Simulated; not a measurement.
# Sn9Ru3Tm3, PBE: a self-consistent calculation at fixed positions

Program: an electronic-structure code (development build), plane waves with its own PAW datasets. The cell is a known structure type with other elements put in, then strained and with its atoms displaced. It was generated, and needn't be a real material.

## Input

Lengths are in Å, energies in eV and positions fractional. Keys for the starting density, mixing and convergence are left out.

```yaml
crystal:
  lattice:
    - [6.915067, -0.061987, 0.015396]
    - [-0.061987, 6.873948, 0.030492]
    - [0.015396, 0.030492, 6.998451]
  atoms:
    - { symbol: Sn, position: [0.539534, 0.487308, 0.532721] }
    - { symbol: Sn, position: [0.247017, 0.219859, 0.204407] }
    - { symbol: Sn, position: [0.808078, 0.218724, 0.203939] }
    - { symbol: Sn, position: [0.820825, 0.785886, 0.198875] }
    - { symbol: Sn, position: [0.236832, 0.787523, 0.238784] }
    - { symbol: Sn, position: [0.20698, 0.762023, 0.851306] }
    - { symbol: Sn, position: [0.782374, 0.77436, 0.791974] }
    - { symbol: Sn, position: [0.783832, 0.212316, 0.78556] }
    - { symbol: Sn, position: [0.133509, 0.169026, 0.759712] }
    - { symbol: Ru, position: [0.494954, 0.990102, 0.984468] }
    - { symbol: Ru, position: [0.03708, 0.493226, 0.987689] }
    - { symbol: Ru, position: [0.030401, 0.022313, 0.501939] }
    - { symbol: Tm, position: [0.029231, 0.481796, 0.475265] }
    - { symbol: Tm, position: [0.480323, 0.99186, 0.520087] }
    - { symbol: Tm, position: [0.511069, 0.466202, 0.028878] }
kpoints:
  mp_grid: { grid: [3, 3, 3], shift: [0.5, 0.0, 0.0] }
magnetization:
  spin_polarized: false
scf:
  occupations: { method: fermi_dirac }
  lower_state_search: "off"
hamiltonian:
  pseudopotentials: { kind: paw }
  xc: pbe
basis:
  ecutwfc: 420
```

## Result

- Free energy: -110587.7390 eV per cell, -7372.5159 eV per atom (its zero depends on the PAW datasets)
- Energy extrapolated to zero smearing: -110587.1304 eV per cell
- Valence electrons: 243
- k-points at the start of the run: 14
- Spin: not polarised

Electrons near each atom are the smooth valence density's integral over a sphere (radii in Å: Sn 1.40, Ru 1.40, Tm 1.40). The spheres may overlap, only waves up to 11 Å⁻¹ are summed, and the values aren't ionic charges.

| Atom | Electrons |
|---|---|
| Sn 1 | 12.17 |
| Sn 2 | 12.44 |
| Sn 3 | 12.35 |
| Sn 4 | 12.32 |
| Sn 5 | 12.45 |
| Sn 6 | 12.58 |
| Sn 7 | 12.34 |
| Sn 8 | 12.54 |
| Sn 9 | 12.87 |
| Ru 10 | 15.06 |
| Ru 11 | 15.26 |
| Ru 12 | 15.41 |
| Tm 13 | 20.93 |
| Tm 14 | 20.90 |
| Tm 15 | 20.98 |

Long-wave Fourier components of the smooth valence density, as its integral over the cell times exp(-iG·r), in electrons:

| h k l | d, Å | Re | Im |
|---|---|---|---|
| 0 0 1 | 6.998 | 7.19 | -0.69 |
| 1 0 0 | 6.914 | 8.31 | -7.43 |
| 0 1 0 | 6.873 | 3.63 | -6.99 |
| 1 0 1 | 4.930 | -22.3 | 4.77 |
| 0 1 1 | 4.925 | -17.4 | 12.9 |
| 1 -1 0 | 4.919 | -18.2 | -0.29 |
| 1 0 -1 | 4.907 | -8.85 | 3.62 |
| 0 1 -1 | 4.882 | -16.9 | -3.72 |
| 1 1 0 | 4.831 | -11.6 | -7.30 |
| 1 -1 -1 | 4.030 | 10.3 | -1.62 |
| 1 -1 1 | 4.018 | 1.22 | -3.26 |
| 1 1 1 | 3.993 | 18.7 | 13.8 |
| 1 1 -1 | 3.958 | 5.77 | 13.3 |
| 0 0 2 | 3.499 | 29.9 | -3.55 |

This state isn't known to be the ground state.
